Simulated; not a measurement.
# PtK2Br6, r2SCAN: a self-consistent calculation at fixed positions

Program: an electronic-structure code (development build), plane waves with its own PAW datasets. The cell is strained, with displaced atoms. It was generated, and needn't be a real material.

## Input

Lengths are in Å, energies in eV and positions fractional. Keys for the starting density, mixing and convergence are left out.

```yaml
crystal:
  lattice:
    - [-0.05815, 5.243833, 5.140804]
    - [5.036027, 0.049264, 5.03339]
    - [5.081948, 5.18234, 0.003343]
  atoms:
    - { symbol: Pt, position: [0.016864, 0.980973, 0.996278] }
    - { symbol: K, position: [0.251673, 0.268057, 0.21364] }
    - { symbol: K, position: [0.744814, 0.774416, 0.731836] }
    - { symbol: Br, position: [0.781031, 0.212577, 0.26243] }
    - { symbol: Br, position: [0.220087, 0.727546, 0.268098] }
    - { symbol: Br, position: [0.264608, 0.77252, 0.745618] }
    - { symbol: Br, position: [0.761542, 0.222789, 0.768408] }
    - { symbol: Br, position: [0.226564, 0.247212, 0.757255] }
    - { symbol: Br, position: [0.738132, 0.782137, 0.221853] }
kpoints:
  mp_grid: { grid: [3, 3, 3], shift: [0.0, 0.0, 0.5] }
magnetization:
  spin_polarized: false
scf:
  occupations: { method: fermi_dirac }
  lower_state_search: "off"
hamiltonian:
  pseudopotentials: { kind: paw }
  xc: r2scan
basis:
  ecutwfc: 500
```

## Result

- Free energy: -32388.8349 eV per cell, -3598.7594 eV per atom (its zero depends on the PAW datasets)
- Energy extrapolated to zero smearing: -32388.8346 eV per cell
- Valence electrons: 78
- k-points at the start of the run: 14
- Spin: not polarised

Electrons near each atom are the smooth valence density's integral over a sphere (radii in Å: Pt 1.40, K 1.40, Br 1.40). The spheres may overlap, only waves up to 11 Å⁻¹ are summed, and the values aren't ionic charges.

| Atom | Electrons |
|---|---|
| Pt 1 | 17.13 |
| K 2 | 7.79 |
| K 3 | 7.80 |
| Br 4 | 6.10 |
| Br 5 | 6.12 |
| Br 6 | 6.21 |
| Br 7 | 6.10 |
| Br 8 | 6.15 |
| Br 9 | 6.14 |

Long-wave Fourier components of the smooth valence density, as the integral over the cell of the density times exp(-iG·r), in electrons:

| h k l | d, Å | Re | Im |
|---|---|---|---|
| 1 0 0 | 6.000 | 17.6 | -1.54 |
| 1 1 1 | 5.908 | 17.3 | 0.56 |
| 0 0 1 | 5.905 | 17.0 | 0.56 |
| 0 1 0 | 5.833 | 19.1 | 1.78 |
| 1 0 1 | 5.188 | 11.1 | -3.12 |
| 0 1 1 | 5.087 | 11.0 | 1.52 |
| 1 1 0 | 5.084 | 10.8 | 2.91 |
| 2 1 1 | 3.671 | 16.5 | -4.87 |
| 1 -1 0 | 3.636 | 16.1 | 2.57 |
| 1 0 -1 | 3.633 | 15.9 | -1.65 |
| 1 1 2 | 3.628 | 15.9 | 5.67 |
| 0 1 -1 | 3.592 | 15.9 | -2.65 |
| 1 2 1 | 3.560 | 16.0 | 3.38 |
| 2 0 1 | 3.143 | 9.92 | -2.52 |

This state isn't known to be the ground state.
